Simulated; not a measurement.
# N2OFe, r2SCAN: a self-consistent calculation at fixed positions

Program: an electronic-structure code (development build), plane waves with its own PAW datasets. The system is an isolated atom, molecule or cluster in a periodic box.

## Input

Lengths are in Å, energies in eV and positions fractional. Keys for the starting density, mixing and convergence are left out.

```yaml
crystal:
  lattice:
    - [9.131132, 0.0, 0.0]
    - [0.0, 10.685002, 0.0]
    - [0.0, 0.0, 9.526921]
  atoms:
    - { symbol: "N", position: [0.443823693, 0.554370101, 0.466095697] }
    - { symbol: O, position: [0.49095097, 0.636395242, 0.40780411] }
    - { symbol: Fe, position: [0.42548038, 0.447994731, 0.59219589] }
    - { symbol: "N", position: [0.57451962, 0.363604758, 0.589603195] }
kpoints:
  mp_grid: { grid: [1, 1, 1], shift: [0.0, 0.0, 0.0] }
magnetization:
  spin_polarized: false
scf:
  occupations: { method: methfessel_paxton, width: 0.1626 }
  lower_state_search: "off"
hamiltonian:
  pseudopotentials: { kind: paw }
  xc: r2scan
basis:
  ecutwfc: 500
```

## Result

- Free energy: -5815.7141 eV per cell, -1453.9285 eV per atom (its zero depends on the PAW datasets)
- Energy extrapolated to zero smearing: -5815.7170 eV per cell
- Valence electrons: 32
- k-points at the start of the run: 1
- Spin: not polarised

Electrons near each atom are the smooth valence density's integral over a sphere (radii in Å: N 1.02, O 0.95, Fe 1.40). The spheres may overlap, only waves up to 11 Å⁻¹ are summed, and the values aren't ionic charges.

| Atom | Electrons |
|---|---|
| N 1 | 6.01 |
| O 2 | 6.15 |
| Fe 3 | 16.85 |
| N 4 | 4.64 |

Long-wave Fourier components of the smooth valence density, as its integral over the cell times exp(-iG·r), in electrons:

| h k l | d, Å | Re | Im |
|---|---|---|---|
| 0 1 0 | 10.685 | -26.1 | -2.73 |
| 0 0 1 | 9.527 | -26.5 | 6.69 |
| 1 0 0 | 9.131 | -28.2 | -6.37 |
| 0 1 1 | 7.111 | 28.8 | -4.30 |
| 0 1 -1 | 7.111 | 14.5 | 8.30 |
| 1 1 0 | 6.942 | 23.2 | 8.20 |
| 1 -1 0 | 6.942 | 22.6 | 4.62 |
| 1 0 1 | 6.592 | 25.1 | -0.03 |
| 1 0 -1 | 6.592 | 21.5 | 10.8 |
| 1 1 1 | 5.610 | -27.8 | -1.94 |
| 1 1 -1 | 5.610 | -10.9 | -11.4 |
| 1 -1 1 | 5.610 | -14.4 | 1.57 |
| 1 -1 -1 | 5.610 | -23.1 | -9.89 |
| 0 2 0 | 5.343 | 12.9 | 4.98 |

This state isn't known to be the ground state.
